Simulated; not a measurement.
# H8Ba4, a composed functional: a self-consistent calculation at fixed positions

Program: an electronic-structure code (development build), plane waves with its own PAW datasets. The cell is strained, with displaced atoms. It was generated, and needn't be a real material.

## Input

Lengths are in Å, energies in eV and positions fractional. Keys for the starting density, mixing and convergence are left out.

```yaml
crystal:
  lattice:
    - [6.923746, -0.080643, -0.031834]
    - [-0.049488, 4.48021, -0.041367]
    - [-0.03683, -0.07799, 7.712621]
  atoms:
    - { symbol: H, position: [0.042563, 0.269629, 0.181477] }
    - { symbol: H, position: [0.49954, 0.743689, 0.668349] }
    - { symbol: H, position: [0.537981, 0.251023, 0.331422] }
    - { symbol: H, position: [0.976026, 0.751007, 0.825764] }
    - { symbol: Ba, position: [0.247155, 0.263175, 0.893115] }
    - { symbol: Ba, position: [0.23084, 0.744924, 0.366876] }
    - { symbol: Ba, position: [0.762967, 0.265732, 0.613214] }
    - { symbol: Ba, position: [0.735356, 0.732389, 0.103954] }
    - { symbol: H, position: [0.641386, 0.307877, 0.914387] }
    - { symbol: H, position: [0.873943, 0.75031, 0.412767] }
    - { symbol: H, position: [0.159896, 0.250229, 0.587014] }
    - { symbol: H, position: [0.355618, 0.700678, 0.097043] }
kpoints:
  mp_grid: { grid: [3, 4, 3], shift: [0.0, 0.0, 0.0] }
magnetization:
  spin_polarized: false
scf:
  occupations: { method: fermi_dirac, width: 0.0969 }
  lower_state_search: "off"
hamiltonian:
  pseudopotentials: { kind: paw }
  xc: { exchange: r2scan, correlation: pbe }
basis:
  ecutwfc: 500
```

## Result

- Free energy: -23990.9900 eV per cell, -1999.2492 eV per atom (its zero depends on the PAW datasets)
- Energy extrapolated to zero smearing: -23990.9900 eV per cell
- Valence electrons: 48
- k-points at the start of the run: 19
- Spin: not polarised

Electrons near each atom are the smooth valence density's integral over a sphere (radii in Å: H 0.66, Ba 1.40). The spheres may overlap, only waves up to 11 Å⁻¹ are summed, and the values aren't ionic charges.

| Atom | Electrons |
|---|---|
| H 1 | 0.62 |
| H 2 | 0.59 |
| H 3 | 0.60 |
| H 4 | 0.61 |
| Ba 5 | 7.34 |
| Ba 6 | 7.35 |
| Ba 7 | 7.33 |
| Ba 8 | 7.33 |
| H 9 | 0.66 |
| H 10 | 0.66 |
| H 11 | 0.65 |
| H 12 | 0.68 |

Long-wave Fourier components of the smooth valence density, as its integral over the cell times exp(-iG·r), in electrons:

| h k l | d, Å | Re | Im |
|---|---|---|---|
| 0 0 1 | 7.711 | 1.01 | -0.69 |
| 1 0 0 | 6.922 | 0.94 | -0.03 |
| 1 0 -1 | 5.176 | -0.42 | -0.66 |
| 1 0 1 | 5.127 | -2.93 | -0.43 |
| 0 1 0 | 4.479 | -2.74 | 0.05 |
| 0 1 -1 | 3.906 | -12.6 | 0.52 |
| 0 0 2 | 3.856 | 2.22 | 0.07 |
| 0 1 1 | 3.841 | 10.6 | 0.42 |
| 1 -1 0 | 3.800 | 0.58 | -0.27 |
| 1 1 0 | 3.722 | 0.08 | -0.61 |
| 2 0 0 | 3.461 | -14.5 | -1.80 |
| 1 -1 1 | 3.424 | 10.7 | 1.37 |
| 1 -1 -1 | 3.394 | 11.0 | -0.16 |
| 1 0 -2 | 3.382 | -13.4 | 0.29 |

This state isn't known to be the ground state.
